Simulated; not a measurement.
# Tm2As4Cu2, PBE: a self-consistent calculation at fixed positions

Program: an electronic-structure code (development build), plane waves with its own PAW datasets. The cell is strained, with displaced atoms. It was generated, and needn't be a real material.

## Input

Lengths are in Å, energies in eV and positions fractional. Keys for the starting density, mixing and convergence are left out.

```yaml
crystal:
  lattice:
    - [3.720906, -0.006256, 0.02997]
    - [-0.006256, 3.757205, 0.017223]
    - [0.076037, 0.043696, 9.699543]
  atoms:
    - { symbol: Tm, position: [0.263314, 0.196494, 0.229958] }
    - { symbol: Tm, position: [0.773237, 0.776866, 0.758394] }
    - { symbol: As, position: [0.727165, 0.258192, 0.005757] }
    - { symbol: As, position: [0.269035, 0.767854, 0.996369] }
    - { symbol: As, position: [0.75605, 0.752172, 0.32262] }
    - { symbol: As, position: [0.250849, 0.244063, 0.670692] }
    - { symbol: Cu, position: [0.73147, 0.224137, 0.496502] }
    - { symbol: Cu, position: [0.255646, 0.771669, 0.501306] }
kpoints:
  mp_grid: { grid: [5, 5, 2], shift: [0.0, 0.5, 0.0] }
magnetization:
  spin_polarized: false
scf:
  occupations: { method: fermi_dirac }
  lower_state_search: "off"
hamiltonian:
  pseudopotentials: { kind: paw }
  xc: pbe
basis:
  ecutwfc: 420
```

## Result

- Free energy: -58502.2586 eV per cell, -7312.7823 eV per atom (its zero depends on the PAW datasets)
- Energy extrapolated to zero smearing: -58501.9170 eV per cell
- Valence electrons: 144
- k-points at the start of the run: 26
- Spin: not polarised

Electrons near each atom are the smooth valence density's integral over a sphere (radii in Å: Tm 1.40, As 1.40, Cu 1.40). The spheres may overlap, only waves up to 11 Å⁻¹ are summed, and the values aren't ionic charges.

| Atom | Electrons |
|---|---|
| Tm 1 | 21.16 |
| Tm 2 | 21.12 |
| As 3 | 14.24 |
| As 4 | 14.23 |
| As 5 | 14.39 |
| As 6 | 14.41 |
| Cu 7 | 18.82 |
| Cu 8 | 18.83 |

Long-wave Fourier components of the smooth valence density, as its integral over the cell times exp(-iG·r), in electrons:

| h k l | d, Å | Re | Im |
|---|---|---|---|
| 0 0 1 | 9.698 | -17.5 | -0.58 |
| 0 0 2 | 4.849 | 6.31 | -3.29 |
| 0 1 0 | 3.757 | 14.9 | 0.74 |
| 1 0 0 | 3.720 | -3.92 | -0.28 |
| 0 1 1 | 3.514 | -17.7 | -3.37 |
| 0 1 -1 | 3.493 | 11.0 | 1.65 |
| 1 0 1 | 3.492 | -13.8 | 2.78 |
| 1 0 -1 | 3.455 | 12.3 | -4.31 |
| 0 0 3 | 3.233 | 3.07 | -0.67 |
| 0 1 2 | 2.983 | -25.0 | -2.77 |
| 1 0 2 | 2.975 | -27.6 | -0.23 |
| 0 1 -2 | 2.957 | 18.9 | -0.62 |
| 1 0 -2 | 2.929 | 15.4 | -2.00 |
| 1 -1 0 | 2.648 | 0.64 | -8.70 |

This state isn't known to be the ground state.
